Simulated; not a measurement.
# K4Na2F12Mo2, r2SCAN: a self-consistent calculation at fixed positions

Program: an electronic-structure code (development build), plane waves with its own PAW datasets. The cell is a slab in vacuum. It was generated, and needn't be a real material.

## Input

Lengths are in Å, energies in eV and positions fractional. Keys for the starting density, mixing and convergence are left out.

```yaml
crystal:
  lattice:
    - [6.121071, 0.0, 0.0]
    - [-0.181471, -8.061777, 0.0]
    - [0.0, 0.0, 21.67190541]
  atoms:
    - { symbol: K, position: [0.885211, 0.639989, 0.4669288] }
    - { symbol: K, position: [0.361258, 0.185669, 0.60778714] }
    - { symbol: K, position: [0.86977, 0.139343, 0.4638198] }
    - { symbol: K, position: [0.363768, 0.664643, 0.60162372] }
    - { symbol: Na, position: [0.377415, 0.894273, 0.46775711] }
    - { symbol: Na, position: [0.878202, 0.411681, 0.60356649] }
    - { symbol: F, position: [0.11795, 0.88562, 0.39846023] }
    - { symbol: F, position: [0.618621, 0.396605, 0.53625506] }
    - { symbol: F, position: [0.37412, 0.65067, 0.46979573] }
    - { symbol: F, position: [0.860501, 0.143051, 0.60383723] }
    - { symbol: F, position: [0.140972, 0.390377, 0.39430185] }
    - { symbol: F, position: [0.646121, 0.885772, 0.53603259] }
    - { symbol: F, position: [0.399154, 0.12692, 0.4645131] }
    - { symbol: F, position: [0.90371, 0.664296, 0.60576601] }
    - { symbol: F, position: [0.639372, 0.393081, 0.3986904] }
    - { symbol: F, position: [0.130093, 0.904024, 0.5353281] }
    - { symbol: F, position: [0.631468, 0.911616, 0.39221286] }
    - { symbol: F, position: [0.148395, 0.390985, 0.53251013] }
    - { symbol: Mo, position: [0.38514, 0.389059, 0.46352037] }
    - { symbol: Mo, position: [0.888706, 0.909512, 0.60436473] }
kpoints:
  mp_grid: { grid: [3, 3, 1], shift: [0.5, 0.0, 0.0] }
magnetization:
  spin_polarized: false
scf:
  occupations: { method: fermi_dirac }
  lower_state_search: "off"
hamiltonian:
  pseudopotentials: { kind: paw }
  xc: r2scan
efield:
  axis: 3
  dipole_correction: true
basis:
  ecutwfc: 500
```

## Result

- Free energy: -28806.4140 eV per cell, -1440.3207 eV per atom (its zero depends on the PAW datasets)
- Energy extrapolated to zero smearing: -28806.0023 eV per cell
- Valence electrons: 166
- k-points at the start of the run: 5
- Spin: not polarised

Electrons near each atom are the smooth valence density's integral over a sphere (radii in Å: K 1.40, Na 1.40, F 0.96, Mo 1.40). The spheres may overlap, only waves up to 11 Å⁻¹ are summed, and the values aren't ionic charges.

| Atom | Electrons |
|---|---|
| K 1 | 7.80 |
| K 2 | 7.81 |
| K 3 | 7.80 |
| K 4 | 7.81 |
| Na 5 | 9.12 |
| Na 6 | 8.54 |
| F 7 | 6.58 |
| F 8 | 6.74 |
| F 9 | 6.71 |
| F 10 | 6.79 |
| F 11 | 6.61 |
| F 12 | 6.71 |
| F 13 | 6.71 |
| F 14 | 6.78 |
| F 15 | 6.63 |
| F 16 | 6.72 |
| F 17 | 6.56 |
| F 18 | 6.74 |
| Mo 19 | 12.30 |
| Mo 20 | 12.73 |

Long-wave Fourier components of the smooth valence density, as the integral over the cell of the density times exp(-iG·r), in electrons:

| h k l | d, Å | Re | Im |
|---|---|---|---|
| 0 0 1 | 21.672 | -145 | 10.2 |
| 0 0 2 | 10.836 | 93.0 | -13.4 |
| 0 1 0 | 8.062 | 2.13 | 0.17 |
| 0 1 1 | 7.556 | -3.59 | 2.48 |
| 0 1 -1 | 7.556 | 1.51 | -2.16 |
| 0 0 3 | 7.224 | -31.4 | 7.42 |
| 0 1 2 | 6.468 | 2.78 | -4.12 |
| 0 1 -2 | 6.468 | -5.47 | 2.51 |
| 1 0 0 | 6.120 | 1.06 | -0.83 |
| 1 0 1 | 5.889 | -7.00 | 14.6 |
| 1 0 -1 | 5.889 | 10.5 | -8.71 |
| 0 0 4 | 5.418 | -16.0 | 4.78 |
| 0 1 3 | 5.380 | -1.10 | 3.88 |
| 0 1 -3 | 5.380 | 7.63 | -1.64 |

This state isn't known to be the ground state.
